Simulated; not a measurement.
# Ni5Nd, PBE: a self-consistent calculation at fixed positions

Program: an electronic-structure code (development build), plane waves with its own PAW datasets. The cell is a known structure type with other elements put in, then strained and with its atoms displaced. It was generated, and needn't be a real material.

## Input

Lengths are in Å, energies in eV and positions fractional. Keys for the starting density, mixing and convergence are left out.

```yaml
crystal:
  lattice:
    - [4.816795, 0.055694, 0.010394]
    - [-2.360165, 4.192452, -0.025206]
    - [0.008473, -0.018834, 3.947166]
  atoms:
    - { symbol: Ni, position: [0.503254, 0.018185, 0.50658] }
    - { symbol: Ni, position: [0.473384, 0.502446, 0.456631] }
    - { symbol: Ni, position: [0.990858, 0.47713, 0.498442] }
    - { symbol: Nd, position: [0.02297, 0.04048, 0.98795] }
    - { symbol: Ni, position: [0.309152, 0.64829, 0.952737] }
    - { symbol: Ni, position: [0.665336, 0.352232, 0.004104] }
kpoints:
  mp_grid: { grid: [4, 4, 5], shift: [0.0, 0.0, 0.0] }
magnetization:
  spin_polarized: false
scf:
  occupations: { method: fermi_dirac }
  lower_state_search: "off"
hamiltonian:
  pseudopotentials: { kind: paw }
  xc: pbe
basis:
  ecutwfc: 420
```

## Result

- Free energy: -36529.4622 eV per cell, -6088.2437 eV per atom (its zero depends on the PAW datasets)
- Energy extrapolated to zero smearing: -36529.1209 eV per cell
- Valence electrons: 104
- k-points at the start of the run: 42
- Spin: not polarised

Electrons near each atom are the smooth valence density's integral over a sphere (radii in Å: Ni 1.38, Nd 1.40). The spheres may overlap, only waves up to 11 Å⁻¹ are summed, and the values aren't ionic charges.

| Atom | Electrons |
|---|---|
| Ni 1 | 17.93 |
| Ni 2 | 18.08 |
| Ni 3 | 18.07 |
| Nd 4 | 11.73 |
| Ni 5 | 18.06 |
| Ni 6 | 18.00 |

Long-wave Fourier components of the smooth valence density, as the integral over the cell of the density times exp(-iG·r), in electrons:

| h k l | d, Å | Re | Im |
|---|---|---|---|
| 1 0 0 | 4.225 | -19.7 | -3.80 |
| 0 1 0 | 4.219 | -25.0 | -6.07 |
| 1 -1 0 | 4.142 | -20.7 | 2.54 |
| 0 0 1 | 3.947 | -6.52 | 1.11 |
| 0 1 -1 | 2.896 | 6.41 | -1.38 |
| 1 0 -1 | 2.885 | 3.99 | -2.27 |
| 1 0 1 | 2.883 | 10.8 | 1.90 |
| 1 -1 1 | 2.870 | 5.13 | -8.48 |
| 0 1 1 | 2.869 | -0.06 | 3.83 |
| 1 -1 -1 | 2.845 | 11.0 | 2.37 |
| 1 1 0 | 2.454 | 16.2 | 1.08 |
| 2 -1 0 | 2.408 | 16.9 | 0.82 |
| 1 -2 0 | 2.405 | 16.0 | -3.98 |
| 2 0 0 | 2.112 | 22.1 | 1.21 |

This state isn't known to be the ground state. Spin polarisation was switched off, and a magnetic state may lie much lower.
